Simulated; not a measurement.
# BaSiHSn, PBE: a self-consistent calculation at fixed positions

Program: an electronic-structure code (development build), plane waves with its own PAW datasets. The cell is a known structure type with other elements put in, then strained and with its atoms displaced. It was generated, and needn't be a real material.

## Input

Lengths are in Å, energies in eV and positions fractional. Keys for the starting density, mixing and convergence are left out.

```yaml
crystal:
  lattice:
    - [4.733248, 0.017288, 0.002486]
    - [-2.351652, 3.992284, -0.038889]
    - [0.002889, -0.050517, 5.304552]
  atoms:
    - { symbol: Ba, position: [0.003265, 0.010672, 0.001285] }
    - { symbol: Si, position: [0.67763, 0.342343, 0.553013] }
    - { symbol: H, position: [0.655385, 0.31076, 0.869561] }
    - { symbol: Sn, position: [0.334173, 0.662526, 0.450978] }
kpoints:
  mp_grid: { grid: [5, 5, 4], shift: [0.0, 0.5, 0.0] }
magnetization:
  spin_polarized: false
scf:
  occupations: { method: fermi_dirac }
  lower_state_search: "off"
hamiltonian:
  pseudopotentials: { kind: paw }
  xc: pbe
basis:
  ecutwfc: 420
```

## Result

- Free energy: -12626.5386 eV per cell, -3156.6347 eV per atom (its zero depends on the PAW datasets)
- Energy extrapolated to zero smearing: -12626.5080 eV per cell
- Valence electrons: 29
- k-points at the start of the run: 51
- Spin: not polarised

Electrons near each atom are the smooth valence density's integral over a sphere (radii in Å: Ba 1.40, Si 1.40, H 0.66, Sn 1.40). The spheres may overlap, only waves up to 11 Å⁻¹ are summed, and the values aren't ionic charges.

| Atom | Electrons |
|---|---|
| Ba 1 | 7.35 |
| Si 2 | 3.21 |
| H 3 | 0.66 |
| Sn 4 | 12.30 |

Long-wave Fourier components of the smooth valence density, as its integral over the cell times exp(-iG·r), in electrons:

| h k l | d, Å | Re | Im |
|---|---|---|---|
| 0 0 1 | 5.304 | -6.18 | -2.02 |
| 1 0 0 | 4.087 | -1.21 | -6.46 |
| 1 -1 0 | 4.061 | -1.05 | 6.85 |
| 0 1 0 | 4.000 | -1.51 | 5.89 |
| 1 0 -1 | 3.251 | 11.4 | 5.52 |
| 1 -1 1 | 3.241 | 11.3 | -5.72 |
| 1 0 1 | 3.224 | 5.13 | 7.19 |
| 0 1 -1 | 3.223 | 5.52 | -7.67 |
| 1 -1 -1 | 3.208 | 4.88 | -7.15 |
| 0 1 1 | 3.165 | 11.4 | -5.70 |
| 0 0 2 | 2.652 | 8.96 | 4.33 |
| 2 -1 0 | 2.367 | 9.31 | -0.22 |
| 1 1 0 | 2.331 | 9.01 | 0.05 |
| 1 -2 0 | 2.316 | 8.88 | -0.27 |

This state isn't known to be the ground state.
